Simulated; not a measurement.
# Br4S4Bi4, LDA: a self-consistent calculation at fixed positions

Program: an electronic-structure code (development build), plane waves with its own PAW datasets. The cell is a known structure type with other elements put in, then strained and with its atoms displaced. It was generated, and needn't be a real material.

## Input

Lengths are in Å, energies in eV and positions fractional. Keys for the starting density, mixing and convergence are left out.

```yaml
crystal:
  lattice:
    - [8.047869, -0.114168, 0.068472]
    - [-0.135416, 9.358156, -0.041875]
    - [0.032938, -0.016983, 3.937696]
  atoms:
    - { symbol: Br, position: [0.455922, 0.836186, 0.305699] }
    - { symbol: Br, position: [0.520051, 0.21353, 0.739942] }
    - { symbol: Br, position: [0.027624, 0.671917, 0.260398] }
    - { symbol: Br, position: [0.977164, 0.343592, 0.816882] }
    - { symbol: S, position: [0.817528, 0.995393, 0.23548] }
    - { symbol: S, position: [0.157489, 0.959609, 0.721002] }
    - { symbol: S, position: [0.331796, 0.449285, 0.265549] }
    - { symbol: S, position: [0.660784, 0.537983, 0.791284] }
    - { symbol: Bi, position: [0.121524, 0.108556, 0.245068] }
    - { symbol: Bi, position: [0.893285, 0.913571, 0.741854] }
    - { symbol: Bi, position: [0.600112, 0.384018, 0.242866] }
    - { symbol: Bi, position: [0.373772, 0.616238, 0.799924] }
kpoints:
  mp_grid: { grid: [3, 2, 5], shift: [0.0, 0.0, 0.5] }
magnetization:
  spin_polarized: false
scf:
  occupations: { method: fermi_dirac, width: 0.0145 }
  lower_state_search: "off"
hamiltonian:
  pseudopotentials: { kind: paw }
  xc: lda
basis:
  ecutwfc: 420
```

## Result

- Free energy: -62594.1486 eV per cell, -5216.1790 eV per atom (its zero depends on the PAW datasets)
- Energy extrapolated to zero smearing: -62594.1486 eV per cell
- Valence electrons: 112
- k-points at the start of the run: 16
- Spin: not polarised

Electrons near each atom are the smooth valence density's integral over a sphere (radii in Å: Br 1.40, S 1.32, Bi 1.40). The spheres may overlap, only waves up to 11 Å⁻¹ are summed, and the values aren't ionic charges.

| Atom | Electrons |
|---|---|
| Br 1 | 6.07 |
| Br 2 | 6.23 |
| Br 3 | 6.03 |
| Br 4 | 5.99 |
| S 5 | 5.84 |
| S 6 | 5.80 |
| S 7 | 5.63 |
| S 8 | 5.56 |
| Bi 9 | 12.88 |
| Bi 10 | 13.54 |
| Bi 11 | 13.24 |
| Bi 12 | 12.91 |

Long-wave Fourier components of the smooth valence density, as its integral over the cell times exp(-iG·r), in electrons:

| h k l | d, Å | Re | Im |
|---|---|---|---|
| 0 1 0 | 9.355 | 0.24 | -0.79 |
| 1 0 0 | 8.044 | -0.19 | -3.34 |
| 1 -1 0 | 6.187 | 25.3 | -1.23 |
| 1 1 0 | 6.015 | 32.1 | 3.19 |
| 0 2 0 | 4.678 | 13.6 | 4.51 |
| 1 -2 0 | 4.095 | 26.0 | 4.22 |
| 2 0 0 | 4.022 | 14.2 | 0.39 |
| 1 2 0 | 3.994 | -15.2 | 0.81 |
| 0 0 1 | 3.937 | 3.31 | -0.75 |
| 2 -1 0 | 3.734 | 19.9 | 3.01 |
| 2 1 0 | 3.658 | -22.7 | -1.16 |
| 0 1 -1 | 3.640 | 7.38 | -0.90 |
| 0 1 1 | 3.618 | -17.2 | -1.18 |
| 1 0 1 | 3.560 | -3.07 | 1.67 |

This state isn't known to be the ground state.
